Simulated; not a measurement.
# Rh3RuB2, PBE: a self-consistent calculation at fixed positions

Program: an electronic-structure code (development build), plane waves with its own PAW datasets. The cell is a known structure type with other elements put in, then strained and with its atoms displaced. It was generated, and needn't be a real material.

## Input

Lengths are in Å, energies in eV and positions fractional. Keys for the starting density, mixing and convergence are left out.

```yaml
crystal:
  lattice:
    - [2.559107, 4.330495, 0.020613]
    - [-2.571538, 4.337672, -0.000184]
    - [0.012322, 0.006988, 2.928405]
  atoms:
    - { symbol: Rh, position: [0.500593, 0.483362, 0.543699] }
    - { symbol: Rh, position: [0.466942, 0.005262, 0.518582] }
    - { symbol: Rh, position: [0.98737, 0.56032, 0.471479] }
    - { symbol: Ru, position: [0.004136, 0.962798, 0.059086] }
    - { symbol: B, position: [0.305953, 0.355391, 0.02597] }
    - { symbol: B, position: [0.626337, 0.70364, 0.966801] }
kpoints:
  mp_grid: { grid: [4, 4, 6], shift: [0.0, 0.5, 0.0] }
magnetization:
  spin_polarized: false
scf:
  occupations: { method: fermi_dirac }
  lower_state_search: "off"
hamiltonian:
  pseudopotentials: { kind: paw }
  xc: pbe
basis:
  ecutwfc: 420
```

## Result

- Free energy: -25396.6219 eV per cell, -4232.7703 eV per atom (its zero depends on the PAW datasets)
- Energy extrapolated to zero smearing: -25396.5270 eV per cell
- Valence electrons: 73
- k-points at the start of the run: 48
- Spin: not polarised

Electrons near each atom are the smooth valence density's integral over a sphere (radii in Å: Rh 1.40, Ru 1.40, B 1.15). The spheres may overlap, only waves up to 11 Å⁻¹ are summed, and the values aren't ionic charges.

| Atom | Electrons |
|---|---|
| Rh 1 | 17.19 |
| Rh 2 | 17.21 |
| Rh 3 | 17.22 |
| Ru 4 | 15.05 |
| B 5 | 3.65 |
| B 6 | 3.66 |

Long-wave Fourier components of the smooth valence density, as its integral over the cell times exp(-iG·r), in electrons:

| h k l | d, Å | Re | Im |
|---|---|---|---|
| 0 1 0 | 4.421 | -2.23 | 6.40 |
| 1 0 0 | 4.410 | -2.98 | -2.47 |
| 1 1 0 | 4.334 | -2.63 | 5.49 |
| 0 0 1 | 2.928 | -19.4 | -1.12 |
| 1 -1 0 | 2.565 | 1.69 | -8.53 |
| 1 2 0 | 2.521 | -1.60 | -5.69 |
| 2 1 0 | 2.514 | 0.37 | 6.38 |
| 1 0 1 | 2.450 | 14.5 | -7.22 |
| 0 1 -1 | 2.447 | 12.6 | 2.36 |
| 0 1 1 | 2.436 | 14.9 | -2.76 |
| 1 1 1 | 2.432 | 15.7 | -0.29 |
| 1 0 -1 | 2.429 | 14.5 | 8.50 |
| 1 1 -1 | 2.421 | 13.0 | -0.52 |
| 0 2 0 | 2.210 | 26.1 | -0.76 |

This state isn't known to be the ground state.
